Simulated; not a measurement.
# KVF3, r2SCAN with spin-orbit coupling: a self-consistent calculation at fixed positions

Program: an electronic-structure code (development build), plane waves with its own PAW datasets. The cell is a known structure type with other elements put in, at an estimated volume. It was generated, and needn't be a real material.

## Input

Lengths are in Å, energies in eV and positions fractional. Keys for the starting density, mixing and convergence are left out.

```yaml
crystal:
  lattice:
    - [4.091713, 0.0, 0.0]
    - [0.0, 4.091713, 0.0]
    - [0.0, 0.0, 4.091713]
  atoms:
    - { symbol: K, position: [0.0, 0.0, 0.0] }
    - { symbol: V, position: [0.5, 0.5, 0.5], spin: 2, spin_axis: [-0.42843, -0.26069, 0.86515] }
    - { symbol: F, position: [0.5, 0.5, 0.0] }
    - { symbol: F, position: [0.0, 0.5, 0.5] }
    - { symbol: F, position: [0.5, 0.0, 0.5] }
kpoints:
  mp_grid: { grid: [5, 5, 5], shift: [0.0, 0.0, 0.0] }
magnetization:
  noncollinear: true
  spin_orbit: true
scf:
  occupations: { method: fermi_dirac }
hamiltonian:
  pseudopotentials: { kind: paw_fr }
  xc: r2scan
basis:
  ecutwfc: 500
```

## Result

- Free energy: -6894.0352 eV per cell, -1378.8070 eV per atom (its zero depends on the PAW datasets)
- Energy extrapolated to zero smearing: -6894.0351 eV per cell
- Valence electrons: 43
- k-points at the start of the run: 63
- Spin: spinor wavefunctions
- Total spin moment of the cell: about (-1.3, -0.8, 2.6) μB

Electrons near each atom are the smooth valence density's integral over a sphere (radii in Å: K 1.40, V 1.40, F 0.96). The spheres may overlap, only waves up to 11 Å⁻¹ are summed, and the values aren't ionic charges. The spin moments are the program's own, under a smooth weight round each atom that overlaps its neighbours', so an atom can show some of a neighbour's spin and they needn't add up to the total.

| Atom | Electrons | Spin moment (x, y, z), μB |
|---|---|---|
| K 1 | 7.83 | 0.00, 0.00, 0.00 |
| V 2 | 12.45 | -1.04, -0.63, 2.10 |
| F 3 | 6.78 | -0.10, -0.06, 0.21 |
| F 4 | 6.78 | -0.10, -0.06, 0.21 |
| F 5 | 6.78 | -0.10, -0.06, 0.21 |

Long-wave Fourier components of the smooth valence density, as its integral over the cell times exp(-iG·r), in electrons:

| h k l | d, Å | Re | Im |
|---|---|---|---|
| 0 0 1 | 4.092 | -9.85 | 0.00 |
| 0 1 0 | 4.092 | -9.85 | 0.00 |
| 1 0 0 | 4.092 | -9.85 | 0.00 |
| 0 1 1 | 2.893 | 7.65 | 0.00 |
| 0 1 -1 | 2.893 | 7.65 | 0.00 |
| 1 0 1 | 2.893 | 7.65 | 0.00 |
| 1 0 -1 | 2.893 | 7.65 | 0.00 |
| 1 1 0 | 2.893 | 7.65 | 0.00 |
| 1 -1 0 | 2.893 | 7.65 | 0.00 |
| 1 1 1 | 2.362 | 11.0 | 0.00 |
| 1 1 -1 | 2.362 | 11.0 | 0.00 |
| 1 -1 1 | 2.362 | 11.0 | 0.00 |
| 1 -1 -1 | 2.362 | 11.0 | 0.00 |
| 0 0 2 | 2.046 | 21.4 | 0.00 |

This state isn't known to be the ground state.
